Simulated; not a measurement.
# Ru2Nb2Ge2, r2SCAN: a self-consistent calculation at fixed positions

Program: an electronic-structure code (development build), plane waves with its own PAW datasets. The cell is a known structure type with other elements put in, then strained and with its atoms displaced. It was generated, and needn't be a real material.

## Input

Lengths are in Å, energies in eV and positions fractional. Keys for the starting density, mixing and convergence are left out.

```yaml
crystal:
  lattice:
    - [4.016715, -0.003455, -0.01119]
    - [-0.003455, 3.915336, -0.025977]
    - [-0.016962, -0.039377, 6.008751]
  atoms:
    - { symbol: Ru, position: [0.014605, 0.031129, 0.004813] }
    - { symbol: Ru, position: [0.515459, 0.471584, 0.006177] }
    - { symbol: Nb, position: [0.49257, 0.977449, 0.761391] }
    - { symbol: Nb, position: [0.988179, 0.4972, 0.265787] }
    - { symbol: Ge, position: [0.544852, 0.006547, 0.27457] }
    - { symbol: Ge, position: [0.952922, 0.472381, 0.70164] }
kpoints:
  mp_grid: { grid: [5, 5, 3], shift: [0.5, 0.5, 0.5] }
magnetization:
  spin_polarized: false
scf:
  occupations: { method: fermi_dirac, width: 0.0417 }
  lower_state_search: "off"
hamiltonian:
  pseudopotentials: { kind: paw }
  xc: r2scan
basis:
  ecutwfc: 500
```

## Result

- Free energy: -29514.2880 eV per cell, -4919.0480 eV per atom (its zero depends on the PAW datasets)
- Energy extrapolated to zero smearing: -29514.2792 eV per cell
- Valence electrons: 86
- k-points at the start of the run: 38
- Spin: not polarised

Electrons near each atom are the smooth valence density's integral over a sphere (radii in Å: Ru 1.40, Nb 1.40, Ge 1.40). The spheres may overlap, only waves up to 11 Å⁻¹ are summed, and the values aren't ionic charges.

| Atom | Electrons |
|---|---|
| Ru 1 | 15.93 |
| Ru 2 | 15.98 |
| Nb 3 | 11.76 |
| Nb 4 | 11.76 |
| Ge 5 | 13.45 |
| Ge 6 | 13.33 |

Long-wave Fourier components of the smooth valence density, as its integral over the cell times exp(-iG·r), in electrons:

| h k l | d, Å | Re | Im |
|---|---|---|---|
| 0 0 1 | 6.008 | 22.0 | -1.37 |
| 1 0 0 | 4.017 | -0.04 | 6.72 |
| 0 1 0 | 3.915 | 0.01 | -5.71 |
| 1 0 -1 | 3.348 | -3.65 | -5.53 |
| 1 0 1 | 3.331 | -1.80 | 2.79 |
| 0 1 -1 | 3.300 | 2.78 | 1.47 |
| 0 1 1 | 3.260 | 2.62 | -8.04 |
| 0 0 2 | 3.004 | -11.2 | -1.60 |
| 1 -1 0 | 2.806 | -12.9 | -0.23 |
| 1 1 0 | 2.801 | -11.6 | -4.89 |
| 1 1 -1 | 2.552 | 12.8 | -1.20 |
| 1 -1 1 | 2.548 | 22.2 | -1.75 |
| 1 -1 -1 | 2.537 | 17.7 | -0.89 |
| 1 1 1 | 2.526 | 26.4 | -0.65 |

This state isn't known to be the ground state.
